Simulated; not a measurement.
# Bi4Tl6, PBE: a self-consistent calculation at fixed positions

Program: an electronic-structure code (development build), plane waves with its own PAW datasets. The cell is a known structure type with other elements put in, then strained and with its atoms displaced. It was generated, and needn't be a real material.

## Input

Lengths are in Å, energies in eV and positions fractional. Keys for the starting density, mixing and convergence are left out.

```yaml
crystal:
  lattice:
    - [4.679152, 4.631899, 0.125093]
    - [4.674021, -4.626889, 0.072909]
    - [2.277855, -0.048175, -9.062212]
  atoms:
    - { symbol: Bi, position: [0.870296, 0.311886, 0.858094] }
    - { symbol: Bi, position: [0.665111, 0.109418, 0.685309] }
    - { symbol: Bi, position: [0.108154, 0.686489, 0.16034] }
    - { symbol: Bi, position: [0.301638, 0.880657, 0.333041] }
    - { symbol: Tl, position: [0.74826, 0.694187, 0.508534] }
    - { symbol: Tl, position: [0.344264, 0.249524, 0.976433] }
    - { symbol: Tl, position: [0.24338, 0.324604, 0.456184] }
    - { symbol: Tl, position: [0.659396, 0.739165, 0.031157] }
    - { symbol: Tl, position: [0.146446, 0.808427, 0.761056] }
    - { symbol: Tl, position: [0.845821, 0.154651, 0.257024] }
kpoints:
  mp_grid: { grid: [3, 3, 2], shift: [0.0, 0.0, 0.5] }
magnetization:
  spin_polarized: false
scf:
  occupations: { method: fermi_dirac }
  lower_state_search: "off"
hamiltonian:
  pseudopotentials: { kind: paw }
  xc: pbe
basis:
  ecutwfc: 420
```

## Result

- Free energy: -118249.8280 eV per cell, -11824.9828 eV per atom (its zero depends on the PAW datasets)
- Energy extrapolated to zero smearing: -118249.7487 eV per cell
- Valence electrons: 138
- k-points at the start of the run: 9
- Spin: not polarised

Electrons near each atom are the smooth valence density's integral over a sphere (radii in Å: Bi 1.40, Tl 1.40). The spheres may overlap, only waves up to 11 Å⁻¹ are summed, and the values aren't ionic charges.

| Atom | Electrons |
|---|---|
| Bi 1 | 12.82 |
| Bi 2 | 12.82 |
| Bi 3 | 12.86 |
| Bi 4 | 12.87 |
| Tl 5 | 11.15 |
| Tl 6 | 11.17 |
| Tl 7 | 11.16 |
| Tl 8 | 11.17 |
| Tl 9 | 11.14 |
| Tl 10 | 11.16 |

Long-wave Fourier components of the smooth valence density, as its integral over the cell times exp(-iG·r), in electrons:

| h k l | d, Å | Re | Im |
|---|---|---|---|
| 0 0 1 | 9.108 | 4.14 | -3.41 |
| 1 0 0 | 6.509 | 9.37 | 0.63 |
| 0 1 0 | 6.485 | 10.2 | 2.22 |
| 0 1 1 | 5.755 | 8.62 | -1.67 |
| 1 0 1 | 5.722 | -13.4 | -1.54 |
| 1 0 -1 | 4.952 | 18.4 | 4.85 |
| 0 1 -1 | 4.911 | -19.4 | -2.32 |
| 1 -1 0 | 4.629 | -15.0 | -1.24 |
| 1 1 0 | 4.560 | -0.74 | 4.25 |
| 0 0 2 | 4.554 | -3.51 | 7.62 |
| 1 1 1 | 4.499 | -1.61 | -0.15 |
| 1 -1 -1 | 4.145 | -8.12 | 2.32 |
| 1 -1 1 | 4.109 | 0.80 | -6.52 |
| 0 1 2 | 4.058 | -4.35 | -0.88 |

This state isn't known to be the ground state.
